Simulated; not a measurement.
# Cr2In2, PBE: a self-consistent calculation at fixed positions

Program: an electronic-structure code (development build), plane waves with its own PAW datasets. The cell is a known structure type with other elements put in, at an estimated volume. It was generated, and needn't be a real material.

## Input

Lengths are in Å, energies in eV and positions fractional. Keys for the starting density, mixing and convergence are left out.

```yaml
crystal:
  lattice:
    - [3.57492852, 0.0, 0.0]
    - [-1.78746426, 3.09598059, 0.0]
    - [0.0, 0.0, 6.01127042]
  atoms:
    - { symbol: Cr, position: [0.3333, 0.6667, 0.25], spin: 3, spin_axis: [0.44721, 0.0, 0.89443] }
    - { symbol: Cr, position: [0.6666, 0.3333, 0.75], spin: 3, spin_axis: [0.44721, 0.0, -0.89443] }
    - { symbol: In, position: [0.0, 0.0, 0.0] }
    - { symbol: In, position: [0.0, 0.0, 0.5] }
kpoints:
  mp_grid: { grid: [6, 6, 3], shift: [0.0, 0.0, 0.0] }
magnetization:
  noncollinear: true
  spin_orbit: false
scf:
  occupations: { method: fermi_dirac, width: 0.0599 }
hamiltonian:
  pseudopotentials: { kind: paw }
  xc: pbe
basis:
  ecutwfc: 420
```

## Result

- Free energy: -17946.6707 eV per cell, -4486.6677 eV per atom (its zero depends on the PAW datasets)
- Energy extrapolated to zero smearing: -17946.6615 eV per cell
- Valence electrons: 54
- k-points at the start of the run: 26
- Spin: spinor wavefunctions
- Total spin moment of the cell: about (0.0, 0.0, 0.0) μB

Electrons near each atom are the smooth valence density's integral over a sphere (radii in Å: Cr 1.40, In 1.40). The spheres may overlap, only waves up to 11 Å⁻¹ are summed, and the values aren't ionic charges. The spin moments are the program's own, under a smooth weight round each atom that overlaps its neighbours', so an atom can show some of a neighbour's spin and they needn't add up to the total.

| Atom | Electrons | Spin moment (x, y, z), μB |
|---|---|---|
| Cr 1 | 13.51 | 0.00, 0.00, 2.77 |
| Cr 2 | 13.51 | 0.00, 0.00, -2.77 |
| In 3 | 12.00 | 0.00, 0.00, 0.00 |
| In 4 | 12.00 | 0.00, 0.00, 0.00 |

Long-wave Fourier components of the smooth valence density, as its integral over the cell times exp(-iG·r), in electrons:

| h k l | d, Å | Re | Im |
|---|---|---|---|
| 0 1 0 | 3.096 | 5.93 | 0.00 |
| 1 0 0 | 3.096 | 5.93 | 0.00 |
| 1 -1 0 | 3.096 | 5.93 | 0.00 |
| 0 0 2 | 3.006 | -3.72 | 0.00 |
| 0 1 1 | 2.752 | 15.3 | 0.00 |
| 0 1 -1 | 2.752 | -15.3 | 0.00 |
| 1 0 1 | 2.752 | -15.3 | 0.00 |
| 1 0 -1 | 2.752 | 15.3 | 0.00 |
| 1 -1 1 | 2.752 | 15.3 | 0.00 |
| 1 -1 -1 | 2.752 | -15.3 | 0.00 |
| 0 1 2 | 2.156 | 17.6 | 0.00 |
| 0 1 -2 | 2.156 | 17.6 | 0.00 |
| 1 0 2 | 2.156 | 17.6 | 0.00 |
| 1 0 -2 | 2.156 | 17.6 | 0.00 |

This state isn't known to be the ground state.
